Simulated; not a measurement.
# Os3Ga, r2SCAN: a self-consistent calculation at fixed positions

Program: an electronic-structure code (development build), plane waves with its own PAW datasets. The cell is a crystal's, with a point defect. It was generated, and needn't be a real material.

## Input

Lengths are in Å, energies in eV and positions fractional. Keys for the starting density, mixing and convergence are left out.

```yaml
crystal:
  lattice:
    - [-4.023577, 0.057947, -0.085165]
    - [0.085165, 0.066509, 4.060574]
    - [1.911259, 3.875671, -1.921196]
  atoms:
    - { symbol: Os, position: [0.085486, 0.044238, 0.062147] }
    - { symbol: Os, position: [0.55151, 0.594884, 0.060652] }
    - { symbol: Ga, position: [0.78346, 0.208224, 0.488727] }
    - { symbol: Os, position: [0.240891, 0.713727, 0.454698] }
kpoints:
  mp_grid: { grid: [5, 5, 5], shift: [0.0, 0.0, 0.0] }
magnetization:
  spin_polarized: false
scf:
  occupations: { method: fermi_dirac, width: 0.0178 }
  lower_state_search: "off"
hamiltonian:
  pseudopotentials: { kind: paw }
  xc: r2scan
basis:
  ecutwfc: 500
```

## Result

- Free energy: -37980.2746 eV per cell, -9495.0686 eV per atom (its zero depends on the PAW datasets)
- Energy extrapolated to zero smearing: -37980.2715 eV per cell
- Valence electrons: 61
- k-points at the start of the run: 63
- Spin: not polarised

Electrons near each atom are the smooth valence density's integral over a sphere (radii in Å: Os 1.40, Ga 1.40). The spheres may overlap, only waves up to 11 Å⁻¹ are summed, and the values aren't ionic charges.

| Atom | Electrons |
|---|---|
| Os 1 | 14.94 |
| Os 2 | 14.97 |
| Ga 3 | 12.39 |
| Os 4 | 14.94 |

Long-wave Fourier components of the smooth valence density, as its integral over the cell times exp(-iG·r), in electrons:

| h k l | d, Å | Re | Im |
|---|---|---|---|
| 0 0 1 | 3.935 | -0.11 | -12.5 |
| 0 1 0 | 3.657 | 1.64 | 3.96 |
| 1 0 0 | 3.624 | 1.73 | -3.03 |
| 0 1 -1 | 3.556 | -2.31 | 2.63 |
| 1 0 -1 | 3.537 | -0.48 | -1.39 |
| 1 -1 0 | 2.918 | 0.42 | 5.74 |
| 1 1 -1 | 2.796 | -2.25 | -7.71 |
| 1 -1 -1 | 2.347 | 24.4 | -2.02 |
| 1 -1 1 | 2.341 | 25.6 | -7.02 |
| 1 1 0 | 2.329 | 22.4 | -7.75 |
| 0 1 1 | 2.238 | 2.10 | 3.08 |
| 1 1 -2 | 2.233 | 25.5 | -3.54 |
| 1 0 1 | 2.228 | -4.22 | -2.65 |
| 0 1 -2 | 2.169 | 2.23 | 0.01 |

This state isn't known to be the ground state.
